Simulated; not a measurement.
# Na4Fe4Sn2, r2SCAN0: a self-consistent calculation at fixed positions

Program: an electronic-structure code (development build), plane waves with its own PAW datasets. The cell is a known structure type with other elements put in, at an estimated volume. It was generated, and needn't be a real material.

## Input

Lengths are in Å, energies in eV and positions fractional. Keys for the starting density, mixing and convergence are left out.

```yaml
crystal:
  lattice:
    - [7.161875, 0.0, 0.0]
    - [0.0, 7.161875, 0.0]
    - [0.0, 0.0, 3.382651]
  atoms:
    - { symbol: Na, position: [0.1696, 0.6696, 0.5] }
    - { symbol: Na, position: [0.3304, 0.1696, 0.5] }
    - { symbol: Na, position: [0.8304, 0.3304, 0.5] }
    - { symbol: Na, position: [0.6696, 0.8304, 0.5] }
    - { symbol: Fe, position: [0.3678, 0.8678, 0.0] }
    - { symbol: Fe, position: [0.1322, 0.3678, 0.0] }
    - { symbol: Fe, position: [0.6322, 0.1322, 0.0] }
    - { symbol: Fe, position: [0.8678, 0.6322, 0.0] }
    - { symbol: Sn, position: [0.0, 0.0, 0.0] }
    - { symbol: Sn, position: [0.5, 0.5, 0.0] }
kpoints:
  mp_grid: { grid: [2, 2, 3], shift: [0, 0, 0] }
magnetization:
  spin_polarized: false
scf:
  occupations: { method: fermi_dirac, width: 0.056 }
hamiltonian:
  pseudopotentials: { kind: paw }
  xc: r2scan0
basis:
  ecutwfc: 500
```

## Result

The hybrid ran on the mesh above. Its free energy and density were then corrected to a 3×3×5 mesh, by adding the change that an r2SCAN run showed between the two meshes.

- Free energy: -35944.5232 eV per cell, -3594.4523 eV per atom (its zero depends on the PAW datasets)
- Valence electrons: 128
- k-points at the start of the run: 6
- Spin: not polarised

Electrons near each atom are the smooth valence density's integral over a sphere (radii in Å: Na 1.40, Fe 1.40, Sn 1.40). The spheres may overlap, only waves up to 11 Å⁻¹ are summed, and the values aren't ionic charges.

| Atom | Electrons |
|---|---|
| Na 1 | 8.62 |
| Na 2 | 8.62 |
| Na 3 | 8.62 |
| Na 4 | 8.62 |
| Fe 5 | 15.35 |
| Fe 6 | 15.35 |
| Fe 7 | 15.35 |
| Fe 8 | 15.35 |
| Sn 9 | 12.28 |
| Sn 10 | 12.28 |

Long-wave Fourier components of the smooth valence density, as its integral over the cell times exp(-iG·r), in electrons:

| h k l | d, Å | Re | Im |
|---|---|---|---|
| 1 1 0 | 5.064 | -10.6 | 0.00 |
| 1 -1 0 | 5.064 | -10.6 | 0.00 |
| 0 2 0 | 3.581 | -0.92 | 0.00 |
| 2 0 0 | 3.581 | -0.92 | 0.00 |
| 0 0 1 | 3.383 | 38.9 | 0.00 |
| 1 2 0 | 3.203 | 14.7 | 0.00 |
| 1 -2 0 | 3.203 | -14.7 | 0.00 |
| 2 1 0 | 3.203 | -14.7 | 0.00 |
| 2 -1 0 | 3.203 | 14.7 | 0.00 |
| 1 1 1 | 2.813 | 1.59 | 0.00 |
| 1 1 -1 | 2.813 | 1.59 | 0.00 |
| 1 -1 1 | 2.813 | 1.59 | 0.00 |
| 1 -1 -1 | 2.813 | 1.59 | 0.00 |
| 2 2 0 | 2.532 | 20.8 | 0.00 |

This state isn't known to be the ground state.
